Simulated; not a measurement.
# Pd6Cm2, PBE +U: a self-consistent calculation at fixed positions

Program: an electronic-structure code (development build), plane waves with its own PAW datasets. The cell is strained, with displaced atoms. It was generated, and needn't be a real material.

## Input

Lengths are in Å, energies in eV and positions fractional. Keys for the starting density, mixing and convergence are left out.

```yaml
crystal:
  lattice:
    - [4.284532, 0.001388, -4.289491]
    - [-0.000822, 4.289031, -0.00221]
    - [4.273621, -0.003032, 4.27858]
  atoms:
    - { symbol: Pd, position: [0.187486, 0.514768, 0.714567], spin: 1, spin_axis: [0.7067, 0.00023, -0.70752] }
    - { symbol: Pd, position: [0.740289, 0.481613, 0.291684], spin: 1, spin_axis: [0.7067, 0.00023, -0.70752] }
    - { symbol: Pd, position: [0.012241, 0.946852, 0.523834], spin: 1, spin_axis: [0.7067, 0.00023, -0.70752] }
    - { symbol: Pd, position: [0.510027, 0.059199, 0.008636], spin: 1, spin_axis: [0.7067, 0.00023, -0.70752] }
    - { symbol: Pd, position: [0.226797, 0.515618, 0.259544], spin: 1, spin_axis: [0.7067, 0.00023, -0.70752] }
    - { symbol: Pd, position: [0.714804, 0.491881, 0.770218], spin: 1, spin_axis: [0.7067, 0.00023, -0.70752] }
    - { symbol: Cm, position: [0.024626, 0.102533, 0.014849], spin: 7, spin_axis: [0.7067, 0.00023, -0.70752] }
    - { symbol: Cm, position: [0.523013, 0.949952, 0.528534], spin: 7, spin_axis: [0.7067, 0.00023, -0.70752] }
kpoints:
  mp_grid: { grid: [3, 4, 3], shift: [0.0, 0.0, 0.5] }
magnetization:
  noncollinear: true
  spin_orbit: false
scf:
  occupations: { method: cold, width: 0.0226 }
hamiltonian:
  pseudopotentials: { kind: paw }
  xc: pbe
  hubbard:
    projectors: all-electron-ortho-atomic
    sites:
      - { species: Cm, l: f, u: 4.93, j: 0.84 }
      - { species: Pd, l: d, u: 4.46, j: 0.61 }
basis:
  ecutwfc: 420
```

## Result

- Free energy: -74223.6500 eV per cell, -9277.9563 eV per atom (its zero depends on the PAW datasets)
- Energy extrapolated to zero smearing: -74223.6500 eV per cell
- Valence electrons: 144
- k-points at the start of the run: 36
- Spin: spinor wavefunctions
- Total spin moment of the cell: about (9.9, 0.0, -9.9) μB

Electrons near each atom are the smooth valence density's integral over a sphere (radii in Å: Pd 1.40, Cm 1.40). The spheres may overlap, only waves up to 11 Å⁻¹ are summed, and the values aren't ionic charges. The spin moments are the program's own, under a smooth weight round each atom that overlaps its neighbours', so an atom can show some of a neighbour's spin and they needn't add up to the total.

| Atom | Electrons | Spin moment (x, y, z), μB |
|---|---|---|
| Pd 1 | 17.44 | 0.00, 0.00, 0.00 |
| Pd 2 | 17.30 | 0.00, 0.00, 0.00 |
| Pd 3 | 17.41 | -0.01, 0.00, 0.01 |
| Pd 4 | 17.28 | 0.00, 0.00, 0.00 |
| Pd 5 | 17.35 | 0.01, 0.00, -0.01 |
| Pd 6 | 17.36 | 0.01, 0.00, -0.01 |
| Cm 7 | 15.37 | 4.42, 0.00, -4.42 |
| Cm 8 | 15.34 | 4.42, 0.00, -4.43 |

Eigenvalues of the Hubbard occupation matrices (spin and orbital together):

- Pd 1 4d: 0.94 0.94 0.94 0.95 0.95 0.95 0.96 0.96 0.97 0.98
- Pd 2 4d: 0.94 0.94 0.94 0.95 0.95 0.95 0.96 0.96 0.97 0.97
- Pd 3 4d: 0.94 0.95 0.95 0.95 0.95 0.96 0.96 0.96 0.96 0.96
- Pd 4 4d: 0.94 0.95 0.95 0.95 0.95 0.96 0.96 0.96 0.97 0.97
- Pd 5 4d: 0.94 0.94 0.94 0.94 0.94 0.95 0.96 0.96 0.97 0.97
- Pd 6 4d: 0.94 0.94 0.94 0.94 0.95 0.95 0.96 0.96 0.97 0.97
- Cm 7 5f: 0.01 0.01 0.01 0.01 0.01 0.02 0.02 1.00 1.00 1.00 1.00 1.00 1.00 1.00
- Cm 8 5f: 0.01 0.01 0.01 0.01 0.01 0.01 0.02 1.00 1.00 1.00 1.00 1.00 1.00 1.00

Long-wave Fourier components of the smooth valence density, as its integral over the cell times exp(-iG·r), in electrons:

| h k l | d, Å | Re | Im |
|---|---|---|---|
| 1 0 0 | 6.063 | 3.93 | 0.61 |
| 0 0 1 | 6.047 | -6.30 | 2.85 |
| 0 1 0 | 4.289 | -8.42 | -3.88 |
| 1 0 -1 | 4.284 | -3.94 | -0.46 |
| 1 0 1 | 4.279 | -7.12 | 0.62 |
| 1 1 0 | 3.502 | -1.06 | -0.83 |
| 1 -1 0 | 3.501 | -8.32 | -0.82 |
| 0 1 -1 | 3.500 | 6.57 | -21.0 |
| 0 1 1 | 3.497 | 0.93 | -16.7 |
| 1 1 -1 | 3.033 | -5.58 | -3.15 |
| 2 0 0 | 3.031 | -0.27 | -27.2 |
| 1 -1 1 | 3.030 | -1.61 | -0.01 |
| 1 -1 -1 | 3.030 | -4.75 | 0.05 |
| 1 1 1 | 3.029 | -4.99 | -6.57 |

This state isn't known to be the ground state. An open f shell has many self-consistent states, and a run often ends in a higher one.
